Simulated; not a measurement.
# P8Ga6, PBE: a self-consistent calculation at fixed positions

Program: an electronic-structure code (development build), plane waves with its own PAW datasets. The cell is a known structure type with other elements put in, at an estimated volume. It was generated, and needn't be a real material.

## Input

Lengths are in Å, energies in eV and positions fractional. Keys for the starting density, mixing and convergence are left out.

```yaml
crystal:
  lattice:
    - [-3.898427, 3.898427, 3.898427]
    - [3.898427, -3.898427, 3.898427]
    - [3.898427, 3.898427, -3.898427]
  atoms:
    - { symbol: P, position: [0.166, 0.166, 0.166] }
    - { symbol: P, position: [0.834, 0.5, 0.0] }
    - { symbol: P, position: [0.5, 0.0, 0.334] }
    - { symbol: P, position: [0.0, 0.834, 0.5] }
    - { symbol: P, position: [0.334, 0.5, 0.0] }
    - { symbol: P, position: [0.666, 0.666, 0.666] }
    - { symbol: P, position: [0.0, 0.334, 0.5] }
    - { symbol: P, position: [0.5, 0.0, 0.834] }
    - { symbol: Ga, position: [0.25, 0.625, 0.375] }
    - { symbol: Ga, position: [0.375, 0.25, 0.625] }
    - { symbol: Ga, position: [0.75, 0.875, 0.125] }
    - { symbol: Ga, position: [0.125, 0.75, 0.875] }
    - { symbol: Ga, position: [0.625, 0.375, 0.25] }
    - { symbol: Ga, position: [0.875, 0.125, 0.75] }
kpoints:
  mp_grid: { grid: [3, 3, 3], shift: [0.5, 0.5, 0.5] }
magnetization:
  spin_polarized: false
scf:
  occupations: { method: fermi_dirac }
  lower_state_search: "off"
hamiltonian:
  pseudopotentials: { kind: paw }
  xc: pbe
basis:
  ecutwfc: 420
```

## Result

- Free energy: -28738.8031 eV per cell, -2052.7717 eV per atom (its zero depends on the PAW datasets)
- Energy extrapolated to zero smearing: -28738.6708 eV per cell
- Valence electrons: 118
- k-points at the start of the run: 4
- Spin: not polarised

Electrons near each atom are the smooth valence density's integral over a sphere (radii in Å: P 1.39, Ga 1.40). The spheres may overlap, only waves up to 11 Å⁻¹ are summed, and the values aren't ionic charges.

| Atom | Electrons |
|---|---|
| P 1 | 4.31 |
| P 2 | 4.31 |
| P 3 | 4.31 |
| P 4 | 4.31 |
| P 5 | 4.31 |
| P 6 | 4.31 |
| P 7 | 4.31 |
| P 8 | 4.31 |
| Ga 9 | 12.07 |
| Ga 10 | 12.07 |
| Ga 11 | 12.07 |
| Ga 12 | 12.07 |
| Ga 13 | 12.07 |
| Ga 14 | 12.07 |

Long-wave Fourier components of the smooth valence density, as its integral over the cell times exp(-iG·r), in electrons:

| h k l | d, Å | Re | Im |
|---|---|---|---|
| 0 1 1 | 3.183 | 12.8 | 23.0 |
| 0 1 -2 | 3.183 | 12.8 | 23.0 |
| 1 0 1 | 3.183 | 12.8 | 23.0 |
| 1 0 -2 | 3.183 | -12.8 | -23.0 |
| 1 -2 0 | 3.183 | 12.8 | 23.0 |
| 1 -2 1 | 3.183 | -12.8 | -23.0 |
| 2 -1 -1 | 3.183 | -12.8 | 23.0 |
| 0 2 -1 | 3.183 | -12.8 | 23.0 |
| 1 1 0 | 3.183 | 12.8 | 23.0 |
| 1 1 -2 | 3.183 | -12.8 | -23.0 |
| 2 0 -1 | 3.183 | 12.8 | -23.0 |
| 2 -1 0 | 3.183 | -12.8 | 23.0 |
| 0 0 2 | 2.757 | -14.3 | 0.00 |
| 0 2 0 | 2.757 | -14.3 | 0.00 |

This state isn't known to be the ground state.
